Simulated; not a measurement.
# B2LaIr3, PBE: a self-consistent calculation at fixed positions

Program: an electronic-structure code (development build), plane waves with its own PAW datasets. The cell is a known structure type with other elements put in, at an estimated volume. It was generated, and needn't be a real material.

## Input

Lengths are in Å, energies in eV and positions fractional. Keys for the starting density, mixing and convergence are left out.

```yaml
crystal:
  lattice:
    - [2.742386, 4.744651, 0.0]
    - [2.742386, -4.744651, 0.0]
    - [0.02075, 0.0, -3.129036]
  atoms:
    - { symbol: B, position: [0.332, 0.668, 0.0] }
    - { symbol: B, position: [0.668, 0.332, 0.0] }
    - { symbol: La, position: [0.0, 0.0, 0.0] }
    - { symbol: Ir, position: [0.5, 0.0, 0.5], spin: 1, spin_axis: [-0.46001, -0.78323, -0.41826] }
    - { symbol: Ir, position: [0.0, 0.5, 0.5], spin: 1, spin_axis: [0.62562, 0.66604, -0.4062] }
    - { symbol: Ir, position: [0.5, 0.5, 0.5], spin: 1, spin_axis: [-0.07912, -0.84489, 0.52905] }
kpoints:
  mp_grid: { grid: [4, 4, 6], shift: [0.5, 0.5, 0.5] }
magnetization:
  noncollinear: true
  spin_orbit: false
scf:
  occupations: { method: fermi_dirac }
hamiltonian:
  pseudopotentials: { kind: paw }
  xc: pbe
basis:
  ecutwfc: 420
```

## Result

- Free energy: -42371.6023 eV per cell, -7061.9337 eV per atom (its zero depends on the PAW datasets)
- Energy extrapolated to zero smearing: -42371.5738 eV per cell
- Valence electrons: 68
- k-points at the start of the run: 48
- Spin: spinor wavefunctions, with every site's spin moment under 0.01 μB

Electrons near each atom are the smooth valence density's integral over a sphere (radii in Å: B 1.15, La 1.40, Ir 1.40). The spheres may overlap, only waves up to 11 Å⁻¹ are summed, and the values aren't ionic charges.

| Atom | Electrons |
|---|---|
| B 1 | 3.17 |
| B 2 | 3.17 |
| La 3 | 8.41 |
| Ir 4 | 16.35 |
| Ir 5 | 16.35 |
| Ir 6 | 16.33 |

Long-wave Fourier components of the smooth valence density, as its integral over the cell times exp(-iG·r), in electrons:

| h k l | d, Å | Re | Im |
|---|---|---|---|
| 0 1 0 | 4.748 | -8.59 | 0.00 |
| 1 0 0 | 4.748 | -8.59 | 0.00 |
| 1 -1 0 | 4.745 | -8.68 | 0.00 |
| 0 0 1 | 3.129 | -23.8 | 0.00 |
| 1 1 0 | 2.742 | -3.56 | 0.00 |
| 1 -2 0 | 2.740 | -3.56 | 0.00 |
| 2 -1 0 | 2.740 | -3.56 | 0.00 |
| 0 1 1 | 2.620 | 10.6 | 0.00 |
| 1 0 1 | 2.620 | 10.6 | 0.00 |
| 1 -1 1 | 2.612 | 10.5 | 0.00 |
| 1 -1 -1 | 2.612 | 10.5 | 0.00 |
| 0 1 -1 | 2.606 | 10.5 | 0.00 |
| 1 0 -1 | 2.606 | 10.5 | 0.00 |
| 0 2 0 | 2.374 | 23.9 | 0.00 |

This state isn't known to be the ground state.
